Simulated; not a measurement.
# Mn2V4Cl8, r2SCAN: a self-consistent calculation at fixed positions

Program: an electronic-structure code (development build), plane waves with its own PAW datasets. The cell is a known structure type with other elements put in, at an estimated volume. It was generated, and needn't be a real material.

## Input

Lengths are in Å, energies in eV and positions fractional. Keys for the starting density, mixing and convergence are left out.

```yaml
crystal:
  lattice:
    - [0.0, 5.4195993, 5.4195993]
    - [5.4195993, 0.0, 5.4195993]
    - [5.4195993, 5.4195993, 0.0]
  atoms:
    - { symbol: Mn, position: [0.0, 0.0, 0.0] }
    - { symbol: Mn, position: [0.25, 0.25, 0.25] }
    - { symbol: V, position: [0.625, 0.625, 0.625] }
    - { symbol: V, position: [0.125, 0.625, 0.625] }
    - { symbol: V, position: [0.625, 0.625, 0.125] }
    - { symbol: V, position: [0.625, 0.125, 0.625] }
    - { symbol: Cl, position: [0.3883, 0.3883, 0.3883] }
    - { symbol: Cl, position: [0.4149, 0.8617, 0.8617] }
    - { symbol: Cl, position: [0.3883, 0.3883, 0.8351] }
    - { symbol: Cl, position: [0.8617, 0.4149, 0.8617] }
    - { symbol: Cl, position: [0.8351, 0.3883, 0.3883] }
    - { symbol: Cl, position: [0.8617, 0.8617, 0.8617] }
    - { symbol: Cl, position: [0.3883, 0.8351, 0.3883] }
    - { symbol: Cl, position: [0.8617, 0.8617, 0.4149] }
kpoints:
  mp_grid: { grid: [3, 3, 3], shift: [0.0, 0.0, 0.0] }
magnetization:
  spin_polarized: false
scf:
  occupations: { method: fermi_dirac, width: 0.1246 }
  lower_state_search: "off"
hamiltonian:
  pseudopotentials: { kind: paw }
  xc: r2scan
basis:
  ecutwfc: 500
```

## Result

- Free energy: -28143.2014 eV per cell, -2010.2287 eV per atom (its zero depends on the PAW datasets)
- Energy extrapolated to zero smearing: -28142.3322 eV per cell
- Valence electrons: 138
- k-points at the start of the run: 4
- Spin: not polarised

Electrons near each atom are the smooth valence density's integral over a sphere (radii in Å: Mn 1.40, V 1.40, Cl 1.28). The spheres may overlap, only waves up to 11 Å⁻¹ are summed, and the values aren't ionic charges.

| Atom | Electrons |
|---|---|
| Mn 1 | 13.94 |
| Mn 2 | 13.94 |
| V 3 | 11.83 |
| V 4 | 11.83 |
| V 5 | 11.83 |
| V 6 | 11.83 |
| Cl 7 | 6.27 |
| Cl 8 | 6.27 |
| Cl 9 | 6.27 |
| Cl 10 | 6.27 |
| Cl 11 | 6.27 |
| Cl 12 | 6.27 |
| Cl 13 | 6.27 |
| Cl 14 | 6.27 |

Long-wave Fourier components of the smooth valence density, as its integral over the cell times exp(-iG·r), in electrons:

| h k l | d, Å | Re | Im |
|---|---|---|---|
| 0 1 0 | 6.258 | -6.85 | 6.85 |
| 1 0 0 | 6.258 | -6.85 | 6.85 |
| 1 1 1 | 6.258 | -6.85 | -6.85 |
| 0 0 1 | 6.258 | -6.85 | 6.85 |
| 1 1 2 | 3.832 | 24.5 | 0.00 |
| 1 -1 0 | 3.832 | 24.5 | 0.00 |
| 0 1 -1 | 3.832 | 24.5 | 0.00 |
| 1 0 -1 | 3.832 | 24.5 | 0.00 |
| 1 2 1 | 3.832 | 24.5 | 0.00 |
| 2 1 1 | 3.832 | 24.5 | 0.00 |
| 0 2 1 | 3.268 | 22.5 | 22.5 |
| 1 -1 1 | 3.268 | 22.5 | -22.5 |
| 1 -1 -1 | 3.268 | 22.5 | 22.5 |
| 2 0 1 | 3.268 | 22.5 | 22.5 |

This state isn't known to be the ground state.
